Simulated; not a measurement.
# O4H4Ca2, PBE: a self-consistent calculation at fixed positions

Program: an electronic-structure code (development build), plane waves with its own PAW datasets. The cell is a slab in vacuum. It was generated, and needn't be a real material.

## Input

Lengths are in Å, energies in eV and positions fractional. Keys for the starting density, mixing and convergence are left out.

```yaml
crystal:
  lattice:
    - [4.775481, 0.0, 0.0]
    - [0.039226, -3.444889, 0.0]
    - [0.0, 0.0, 23.15213872]
  atoms:
    - { symbol: O, position: [0.778163, 0.412127, 0.43444425] }
    - { symbol: O, position: [0.799317, 0.933936, 0.56895683] }
    - { symbol: O, position: [0.235732, 0.912821, 0.47680542] }
    - { symbol: O, position: [0.260101, 0.432536, 0.61322276] }
    - { symbol: H, position: [0.578668, 0.404261, 0.43054915] }
    - { symbol: H, position: [0.596871, 0.94762, 0.56585006] }
    - { symbol: H, position: [0.429062, 0.911008, 0.47469945] }
    - { symbol: H, position: [0.429671, 0.428702, 0.61293295] }
    - { symbol: Ca, position: [0.005565, 0.914955, 0.38677724] }
    - { symbol: Ca, position: [0.006736, 0.415517, 0.51992338] }
kpoints:
  mp_grid: { grid: [4, 5, 1], shift: [0.0, 0.0, 0.0] }
magnetization:
  spin_polarized: false
scf:
  occupations: { method: fermi_dirac }
hamiltonian:
  pseudopotentials: { kind: paw }
  xc: pbe
basis:
  ecutwfc: 420
```

## Result

- Free energy: -5968.6885 eV per cell, -596.8688 eV per atom (its zero depends on the PAW datasets)
- Energy extrapolated to zero smearing: -5968.6061 eV per cell
- Valence electrons: 48
- k-points at the start of the run: 11
- Spin: not polarised

Electrons near each atom are the smooth valence density's integral over a sphere (radii in Å: O 0.95, H 0.66, Ca 1.40). The spheres may overlap, only waves up to 11 Å⁻¹ are summed, and the values aren't ionic charges.

| Atom | Electrons |
|---|---|
| O 1 | 5.87 |
| O 2 | 5.78 |
| O 3 | 5.90 |
| O 4 | 5.77 |
| H 5 | 1.08 |
| H 6 | 1.06 |
| H 7 | 1.18 |
| H 8 | 1.57 |
| Ca 9 | 8.48 |
| Ca 10 | 8.72 |

Long-wave Fourier components of the smooth valence density, as its integral over the cell times exp(-iG·r), in electrons:

| h k l | d, Å | Re | Im |
|---|---|---|---|
| 0 0 1 | 23.152 | -42.1 | -1.41 |
| 0 0 2 | 11.576 | 27.2 | 1.84 |
| 0 0 3 | 7.717 | -9.98 | -1.24 |
| 0 0 4 | 5.788 | -2.89 | 0.29 |
| 1 0 0 | 4.775 | 15.4 | -0.71 |
| 1 0 1 | 4.677 | -10.8 | -3.86 |
| 1 0 -1 | 4.677 | -16.2 | 4.20 |
| 0 0 5 | 4.630 | 8.08 | 0.38 |
| 1 0 2 | 4.414 | 5.21 | 6.34 |
| 1 0 -2 | 4.414 | 12.6 | -4.61 |
| 1 0 3 | 4.061 | -1.50 | -4.30 |
| 1 0 -3 | 4.061 | -5.85 | 2.22 |
| 0 0 6 | 3.859 | -6.26 | -0.53 |
| 1 0 4 | 3.683 | 1.35 | -2.33 |

This state isn't known to be the ground state.
